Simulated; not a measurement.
# HgOs, PBE: a self-consistent calculation at fixed positions

Program: an electronic-structure code (development build), plane waves with its own PAW datasets. The cell is a known structure type with other elements put in, then strained and with its atoms displaced. It was generated, and needn't be a real material.

## Input

Lengths are in Å, energies in eV and positions fractional. Keys for the starting density, mixing and convergence are left out.

```yaml
crystal:
  lattice:
    - [2.951601, 0.02197, 0.016228]
    - [0.02197, 2.970927, 0.003422]
    - [0.019854, 0.004186, 3.561905]
  atoms:
    - { symbol: Hg, position: [0.014199, 0.027287, 0.987725] }
    - { symbol: Os, position: [0.596885, 0.389278, 0.606892] }
kpoints:
  mp_grid: { grid: [6, 6, 5], shift: [0.5, 0.0, 0.5] }
magnetization:
  spin_polarized: false
scf:
  occupations: { method: cold, width: 0.0135 }
  lower_state_search: "off"
hamiltonian:
  pseudopotentials: { kind: paw }
  xc: pbe
basis:
  ecutwfc: 420
```

## Result

- Free energy: -25191.4159 eV per cell, -12595.7080 eV per atom (its zero depends on the PAW datasets)
- Energy extrapolated to zero smearing: -25191.4158 eV per cell
- Valence electrons: 36
- k-points at the start of the run: 90
- Spin: not polarised

Electrons near each atom are the smooth valence density's integral over a sphere (radii in Å: Hg 1.40, Os 1.40). The spheres may overlap, only waves up to 11 Å⁻¹ are summed, and the values aren't ionic charges.

| Atom | Electrons |
|---|---|
| Hg 1 | 19.54 |
| Os 2 | 15.46 |

Long-wave Fourier components of the smooth valence density, as its integral over the cell times exp(-iG·r), in electrons:

| h k l | d, Å | Re | Im |
|---|---|---|---|
| 0 0 1 | 3.562 | 5.74 | 7.73 |
| 0 1 0 | 2.971 | 5.27 | -7.93 |
| 1 0 0 | 2.951 | 4.87 | 4.06 |
| 1 0 1 | 2.285 | 11.2 | -6.29 |
| 0 1 1 | 2.284 | 15.7 | -0.75 |
| 0 1 -1 | 2.279 | 10.3 | 3.97 |
| 1 0 -1 | 2.260 | 15.4 | -1.11 |
| 1 1 0 | 2.109 | 13.7 | -1.67 |
| 1 -1 0 | 2.078 | 9.59 | -4.61 |
| 1 1 1 | 1.823 | 2.92 | 1.18 |
| 1 1 -1 | 1.808 | 3.09 | -5.06 |
| 1 -1 1 | 1.800 | 8.02 | 4.83 |
| 1 -1 -1 | 1.790 | 3.06 | 2.47 |
| 0 0 2 | 1.781 | 7.10 | -2.95 |

This state isn't known to be the ground state.
